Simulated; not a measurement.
# Ge4, r2SCAN: a self-consistent calculation at fixed positions

Program: an electronic-structure code (development build), plane waves with its own PAW datasets. The cell matches entry 7101738 of the Crystallography Open Database, at 1.031 times its volume per atom.

## Input

Lengths are in Å, energies in eV and positions fractional. Keys for the starting density, mixing and convergence are left out.

```yaml
crystal:
  lattice:
    - [0.0, 2.85166386, 2.85166386]
    - [2.85166386, 0.0, 2.85166386]
    - [2.85166386, 2.85166386, 0.0]
  atoms:
    - { symbol: Ge, position: [0.0, 0.0, 0.0] }
    - { symbol: Ge, position: [0.5, 0.0, 0.0] }
    - { symbol: Ge, position: [0.0, 0.0, 0.5] }
    - { symbol: Ge, position: [0.0, 0.5, 0.0] }
kpoints:
  mp_grid: { grid: [6, 6, 6], shift: [0.0, 0.0, 0.0] }
magnetization:
  spin_polarized: false
scf:
  occupations: { method: fermi_dirac }
  lower_state_search: "off"
hamiltonian:
  pseudopotentials: { kind: paw }
  xc: r2scan
basis:
  ecutwfc: 500
```

## Result

- Free energy: -17186.1607 eV per cell, -4296.5402 eV per atom (its zero depends on the PAW datasets)
- Energy extrapolated to zero smearing: -17186.1443 eV per cell
- Valence electrons: 56
- k-points at the start of the run: 16
- Spin: not polarised

Electrons near each atom are the smooth valence density's integral over a sphere (radii in Å: Ge 1.40). The spheres may overlap, only waves up to 11 Å⁻¹ are summed, and the values aren't ionic charges.

| Atom | Electrons |
|---|---|
| Ge 1 | 15.94 |
| Ge 2 | 15.94 |
| Ge 3 | 15.94 |
| Ge 4 | 15.94 |

Long-wave Fourier components of the smooth valence density, as its integral over the cell times exp(-iG·r), in electrons:

| h k l | d, Å | Re | Im |
|---|---|---|---|
| 0 0 1 | 3.293 | 20.5 | 0.00 |
| 0 1 0 | 3.293 | 20.5 | 0.00 |
| 1 0 0 | 3.293 | 20.5 | 0.00 |
| 1 1 1 | 3.293 | -20.5 | 0.00 |
| 0 1 -1 | 2.016 | 0.03 | 0.00 |
| 1 0 -1 | 2.016 | 0.03 | 0.00 |
| 1 1 2 | 2.016 | -0.03 | 0.00 |
| 1 2 1 | 2.016 | -0.03 | 0.00 |
| 1 -1 0 | 2.016 | 0.03 | 0.00 |
| 2 1 1 | 2.016 | -0.03 | 0.00 |
| 0 1 2 | 1.720 | 12.7 | 0.00 |
| 0 2 1 | 1.720 | 12.7 | 0.00 |
| 1 0 2 | 1.720 | 12.7 | 0.00 |
| 1 1 -1 | 1.720 | -12.7 | 0.00 |

This state isn't known to be the ground state.
